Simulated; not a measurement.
# La2Co2O2P2, r2SCAN with spin-orbit coupling: a self-consistent calculation at fixed positions

Program: an electronic-structure code (development build), plane waves with its own PAW datasets. The cell is a known structure type with other elements put in, at an estimated volume. It was generated, and needn't be a real material.

## Input

Lengths are in Å, energies in eV and positions fractional. Keys for the starting density, mixing and convergence are left out.

```yaml
crystal:
  lattice:
    - [4.037832, 0.0, 0.0]
    - [0.0, 4.037832, 0.0]
    - [0.0, 0.0, 8.083447]
  atoms:
    - { symbol: La, position: [0.25, 0.25, 0.1531] }
    - { symbol: La, position: [0.75, 0.75, 0.8469] }
    - { symbol: Co, position: [0.75, 0.25, 0.5] }
    - { symbol: Co, position: [0.25, 0.75, 0.5] }
    - { symbol: O, position: [0.75, 0.25, 0.0] }
    - { symbol: O, position: [0.25, 0.75, 0.0] }
    - { symbol: P, position: [0.25, 0.25, 0.626] }
    - { symbol: P, position: [0.75, 0.75, 0.374] }
kpoints:
  mp_grid: { grid: [5, 5, 3], shift: [0.5, 0.5, 0.5] }
magnetization:
  noncollinear: true
  spin_orbit: true
scf:
  occupations: { method: fermi_dirac }
hamiltonian:
  pseudopotentials: { kind: paw_fr }
  xc: r2scan
basis:
  ecutwfc: 500
```

## Result

- Free energy: -25427.8615 eV per cell, -3178.4827 eV per atom (its zero depends on the PAW datasets)
- Energy extrapolated to zero smearing: -25427.7861 eV per cell
- Valence electrons: 78
- k-points at the start of the run: 12
- Spin: spinor wavefunctions, with every site's spin moment under 0.01 μB

Electrons near each atom are the smooth valence density's integral over a sphere (radii in Å: La 1.40, Co 1.39, O 0.95, P 1.39). The spheres may overlap, only waves up to 11 Å⁻¹ are summed, and the values aren't ionic charges.

| Atom | Electrons |
|---|---|
| La 1 | 8.25 |
| La 2 | 8.25 |
| Co 3 | 17.01 |
| Co 4 | 17.01 |
| O 5 | 5.76 |
| O 6 | 5.76 |
| P 7 | 4.87 |
| P 8 | 4.87 |

Long-wave Fourier components of the smooth valence density, as its integral over the cell times exp(-iG·r), in electrons:

| h k l | d, Å | Re | Im |
|---|---|---|---|
| 0 0 1 | 8.083 | -16.2 | 0.00 |
| 0 0 2 | 4.042 | 34.8 | 0.00 |
| 0 1 1 | 3.612 | -5.09 | 0.00 |
| 0 1 -1 | 3.612 | 5.09 | 0.00 |
| 1 0 1 | 3.612 | -5.09 | 0.00 |
| 1 0 -1 | 3.612 | 5.09 | 0.00 |
| 0 1 2 | 2.857 | -10.1 | 0.00 |
| 0 1 -2 | 2.857 | 10.1 | 0.00 |
| 1 0 2 | 2.857 | -10.1 | 0.00 |
| 1 0 -2 | 2.857 | 10.1 | 0.00 |
| 1 1 0 | 2.855 | 22.9 | 0.00 |
| 1 -1 0 | 2.855 | -22.9 | 0.00 |
| 0 0 3 | 2.695 | -19.6 | 0.00 |
| 1 1 1 | 2.692 | -17.2 | 0.00 |

A later search on this cell and these settings reached a state 28 meV per atom lower, so the state above isn't the ground state.
